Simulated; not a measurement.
# Li2Si2Cu4Hg3S3, PBE +U: a self-consistent calculation at fixed positions

Program: an electronic-structure code (development build), plane waves with its own PAW datasets. The cell is a stack of two films. It was generated, and needn't be a real material.

## Input

Lengths are in Å, energies in eV and positions fractional. Keys for the starting density, mixing and convergence are left out.

```yaml
crystal:
  lattice:
    - [4.116402, 0.003964, -0.008133]
    - [2.054768, -3.521771, -0.002293]
    - [-0.034233, -0.008619, 17.16647]
  atoms:
    - { symbol: Li, position: [0.63945, 0.900429, 0.169433] }
    - { symbol: Li, position: [0.960277, 0.223736, 0.362575] }
    - { symbol: Si, position: [0.018106, 0.234172, 0.074914] }
    - { symbol: Si, position: [0.286755, 0.545308, 0.26171] }
    - { symbol: Cu, position: [0.346601, 0.577046, 0.128651] }
    - { symbol: Cu, position: [0.643791, 0.876456, 0.306593] }
    - { symbol: Cu, position: [0.632997, 0.891329, 0.017128] }
    - { symbol: Cu, position: [0.965125, 0.259193, 0.217602] }
    - { symbol: Hg, position: [0.072983, 0.881357, 0.452965] }
    - { symbol: Hg, position: [0.541512, 0.147021, 0.659448] }
    - { symbol: Hg, position: [0.843032, 0.473906, 0.864873] }
    - { symbol: S, position: [0.471498, 0.207728, 0.515154] }
    - { symbol: S, position: [0.862451, 0.474011, 0.704354] }
    - { symbol: S, position: [0.177759, 0.841154, 0.911257] }
kpoints:
  mp_grid: { grid: [5, 5, 1], shift: [0.5, 0.5, 0.5] }
magnetization:
  spin_polarized: false
scf:
  occupations: { method: gaussian, width: 0.0707 }
  lower_state_search: "off"
hamiltonian:
  pseudopotentials: { kind: paw }
  xc: pbe
  hubbard:
    projectors: all-electron-ortho-atomic
    sites: [{ species: Cu, l: d, u: 4.22, j: 0.41 }]
basis:
  ecutwfc: 420
```

## Result

- Free energy: -72325.4768 eV per cell, -5166.1055 eV per atom (its zero depends on the PAW datasets)
- Energy extrapolated to zero smearing: -72325.4683 eV per cell
- Valence electrons: 168
- k-points at the start of the run: 13
- Spin: not polarised

Electrons near each atom are the smooth valence density's integral over a sphere (radii in Å: Li 1.40, Si 1.40, Cu 1.40, Hg 1.40, S 1.32). The spheres may overlap, only waves up to 11 Å⁻¹ are summed, and the values aren't ionic charges.

| Atom | Electrons |
|---|---|
| Li 1 | 3.37 |
| Li 2 | 3.91 |
| Si 3 | 3.31 |
| Si 4 | 3.53 |
| Cu 5 | 18.75 |
| Cu 6 | 18.64 |
| Cu 7 | 18.40 |
| Cu 8 | 18.85 |
| Hg 9 | 18.71 |
| Hg 10 | 18.69 |
| Hg 11 | 18.65 |
| S 12 | 5.35 |
| S 13 | 5.36 |
| S 14 | 5.37 |

Eigenvalues of the Hubbard occupation matrices (for one spin):

- Cu 5 3d: 0.97 0.97 0.98 0.99 0.99
- Cu 6 3d: 0.98 0.98 0.99 0.99 0.99
- Cu 7 3d: 0.97 0.98 0.99 0.99 0.99
- Cu 8 3d: 0.97 0.98 0.98 0.98 0.99

Long-wave Fourier components of the smooth valence density, as its integral over the cell times exp(-iG·r), in electrons:

| h k l | d, Å | Re | Im |
|---|---|---|---|
| 0 0 1 | 17.166 | 12.7 | -27.2 |
| 0 0 2 | 8.583 | -8.46 | -6.51 |
| 0 0 3 | 5.722 | -0.21 | 6.10 |
| 0 0 4 | 4.292 | -5.77 | 16.7 |
| 1 0 0 | 3.558 | -4.78 | 22.8 |
| 1 1 0 | 3.551 | -12.3 | -1.50 |
| 0 1 0 | 3.524 | 13.5 | 5.63 |
| 1 0 -1 | 3.486 | 0.99 | 14.2 |
| 1 0 1 | 3.481 | -13.7 | 2.74 |
| 1 1 -1 | 3.480 | -4.98 | -9.51 |
| 1 1 1 | 3.476 | -16.1 | -26.6 |
| 0 1 1 | 3.453 | -8.84 | -0.17 |
| 0 1 -1 | 3.451 | -36.2 | 18.8 |
| 0 0 5 | 3.433 | -18.4 | -35.9 |

This state isn't known to be the ground state.
